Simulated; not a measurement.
# Mg7S8, r2SCAN: a self-consistent calculation at fixed positions

Program: an electronic-structure code (development build), plane waves with its own PAW datasets. The cell is a crystal's, with a point defect. It was generated, and needn't be a real material.

## Input

Lengths are in Å, energies in eV and positions fractional. Keys for the starting density, mixing and convergence are left out.

```yaml
crystal:
  lattice:
    - [0.0, 5.16368294, 5.16368294]
    - [5.16368294, 0.0, 5.16368294]
    - [5.16368294, 5.16368294, 0.0]
  atoms:
    - { symbol: Mg, position: [0.0, 0.0, 0.5] }
    - { symbol: Mg, position: [0.0, 0.5, 0.0] }
    - { symbol: Mg, position: [0.0, 0.5, 0.5] }
    - { symbol: Mg, position: [0.5, 0.0, 0.0] }
    - { symbol: Mg, position: [0.5, 0.0, 0.5] }
    - { symbol: Mg, position: [0.5, 0.5, 0.0] }
    - { symbol: Mg, position: [0.5, 0.5, 0.5] }
    - { symbol: S, position: [0.25, 0.25, 0.25] }
    - { symbol: S, position: [0.262980505, 0.262980505, 0.737019495], spin: 0.1667 }
    - { symbol: S, position: [0.262980505, 0.737019495, 0.262980505], spin: 0.1667 }
    - { symbol: S, position: [0.262980505, 0.737019495, 0.737019495], spin: 0.1667 }
    - { symbol: S, position: [0.737019495, 0.262980505, 0.262980505], spin: 0.1667 }
    - { symbol: S, position: [0.737019495, 0.262980505, 0.737019495], spin: 0.1667 }
    - { symbol: S, position: [0.737019495, 0.737019495, 0.262980505], spin: 0.1667 }
    - { symbol: S, position: [0.75, 0.75, 0.75] }
kpoints:
  mp_grid: { grid: [3, 3, 3], shift: [0.0, 0.0, 0.0] }
magnetization:
  spin_polarized: true
scf:
  occupations: { method: fermi_dirac, width: 0.0921 }
hamiltonian:
  pseudopotentials: { kind: paw }
  xc: r2scan
basis:
  ecutwfc: 500
total_charge: -1
```

## Result

- Free energy: -20746.3999 eV per cell, -1383.0933 eV per atom (its zero depends on the PAW datasets)
- Energy extrapolated to zero smearing: -20746.3022 eV per cell
- Valence electrons: 119
- k-points at the start of the run: 4
- Spin: collinear, with every site's spin moment under 0.01 μB

Electrons near each atom are the smooth valence density's integral over a sphere (radii in Å: Mg 1.40, S 1.32). The spheres may overlap, only waves up to 11 Å⁻¹ are summed, and the values aren't ionic charges.

| Atom | Electrons |
|---|---|
| Mg 1 | 8.99 |
| Mg 2 | 8.99 |
| Mg 3 | 8.99 |
| Mg 4 | 8.99 |
| Mg 5 | 8.99 |
| Mg 6 | 8.99 |
| Mg 7 | 9.41 |
| S 8 | 5.56 |
| S 9 | 5.50 |
| S 10 | 5.50 |
| S 11 | 5.50 |
| S 12 | 5.50 |
| S 13 | 5.50 |
| S 14 | 5.50 |
| S 15 | 5.56 |

Long-wave Fourier components of the smooth valence density, as its integral over the cell times exp(-iG·r), in electrons:

| h k l | d, Å | Re | Im |
|---|---|---|---|
| 0 0 1 | 5.963 | -11.2 | 0.00 |
| 0 1 0 | 5.963 | -11.2 | 0.00 |
| 1 0 0 | 5.963 | -11.2 | 0.00 |
| 1 1 1 | 5.963 | -11.2 | 0.00 |
| 0 1 1 | 5.164 | -8.14 | 0.00 |
| 1 0 1 | 5.164 | -8.14 | 0.00 |
| 1 1 0 | 5.164 | -8.14 | 0.00 |
| 1 2 1 | 3.651 | -7.31 | 0.00 |
| 2 1 1 | 3.651 | -7.31 | 0.00 |
| 0 1 -1 | 3.651 | -7.31 | 0.00 |
| 1 0 -1 | 3.651 | -7.31 | 0.00 |
| 1 1 2 | 3.651 | -7.31 | 0.00 |
| 1 -1 0 | 3.651 | -7.31 | 0.00 |
| 0 1 2 | 3.114 | -6.72 | 0.00 |

This state isn't known to be the ground state.
